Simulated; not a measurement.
# Tl6Zr2Se8, PBE: a self-consistent calculation at fixed positions

Program: an electronic-structure code (development build), plane waves with its own PAW datasets. The cell is a known structure type with other elements put in, then strained and with its atoms displaced. It was generated, and needn't be a real material.

## Input

Lengths are in Å, energies in eV and positions fractional. Keys for the starting density, mixing and convergence are left out.

```yaml
crystal:
  lattice:
    - [0.025223, 8.198274, 0.044838]
    - [7.656641, -4.075458, -0.059645]
    - [2.235334, -0.028302, -6.440184]
  atoms:
    - { symbol: Tl, position: [0.639182, 0.025819, 0.744291] }
    - { symbol: Tl, position: [0.400101, 0.970036, 0.260062] }
    - { symbol: Tl, position: [0.618372, 0.48063, 0.793012] }
    - { symbol: Tl, position: [0.117879, 0.528185, 0.705625] }
    - { symbol: Tl, position: [0.338524, 0.485421, 0.246323] }
    - { symbol: Tl, position: [0.889883, 0.499499, 0.270554] }
    - { symbol: Zr, position: [0.102922, 0.989544, 0.736957] }
    - { symbol: Zr, position: [0.905761, 0.999328, 0.233689] }
    - { symbol: Se, position: [0.192958, 0.172417, 0.996876] }
    - { symbol: Se, position: [0.989031, 0.800127, 0.463313] }
    - { symbol: Se, position: [0.797231, 0.806924, 0.994027] }
    - { symbol: Se, position: [0.978548, 0.156105, 0.497757] }
    - { symbol: Se, position: [0.456783, 0.231867, 0.506312] }
    - { symbol: Se, position: [0.216534, 0.782866, 0.986884] }
    - { symbol: Se, position: [0.532132, 0.801894, 0.451609] }
    - { symbol: Se, position: [0.785464, 0.231323, 0.045379] }
kpoints:
  mp_grid: { grid: [3, 3, 3], shift: [0.0, 0.5, 0.0] }
magnetization:
  spin_polarized: false
scf:
  occupations: { method: fermi_dirac }
  lower_state_search: "off"
hamiltonian:
  pseudopotentials: { kind: paw }
  xc: pbe
total_charge: 2
basis:
  ecutwfc: 420
```

## Result

- Free energy: -120811.9503 eV per cell, -7550.7469 eV per atom (its zero depends on the PAW datasets)
- Energy extrapolated to zero smearing: -120811.8744 eV per cell
- Valence electrons: 228
- k-points at the start of the run: 14
- Spin: not polarised

Electrons near each atom are the smooth valence density's integral over a sphere (radii in Å: Tl 1.40, Zr 1.40, Se 1.40). The spheres may overlap, only waves up to 11 Å⁻¹ are summed, and the values aren't ionic charges.

| Atom | Electrons |
|---|---|
| Tl 1 | 11.15 |
| Tl 2 | 11.32 |
| Tl 3 | 11.13 |
| Tl 4 | 11.15 |
| Tl 5 | 11.15 |
| Tl 6 | 11.17 |
| Zr 7 | 10.17 |
| Zr 8 | 10.42 |
| Se 9 | 15.17 |
| Se 10 | 15.24 |
| Se 11 | 15.13 |
| Se 12 | 15.29 |
| Se 13 | 14.88 |
| Se 14 | 15.00 |
| Se 15 | 15.12 |
| Se 16 | 14.96 |

Long-wave Fourier components of the smooth valence density, as its integral over the cell times exp(-iG·r), in electrons:

| h k l | d, Å | Re | Im |
|---|---|---|---|
| 0 1 0 | 7.233 | 34.0 | 2.18 |
| 1 0 0 | 7.161 | 19.6 | 1.50 |
| 1 -1 0 | 7.103 | 7.84 | -1.57 |
| 0 0 1 | 6.429 | -1.68 | -10.1 |
| 0 1 1 | 5.872 | 2.07 | -1.36 |
| 1 -1 -1 | 5.238 | -10.5 | -6.25 |
| 1 0 1 | 5.202 | 10.0 | 0.52 |
| 1 0 -1 | 4.453 | 8.84 | 2.71 |
| 1 -1 1 | 4.403 | 3.94 | 0.29 |
| 1 1 0 | 4.173 | 8.74 | 6.12 |
| 0 1 -1 | 4.166 | -4.78 | 1.37 |
| 1 -2 0 | 4.139 | 7.84 | 11.1 |
| 2 -1 0 | 4.099 | 3.31 | -2.07 |
| 1 1 1 | 4.063 | 4.34 | -4.41 |

This state isn't known to be the ground state.
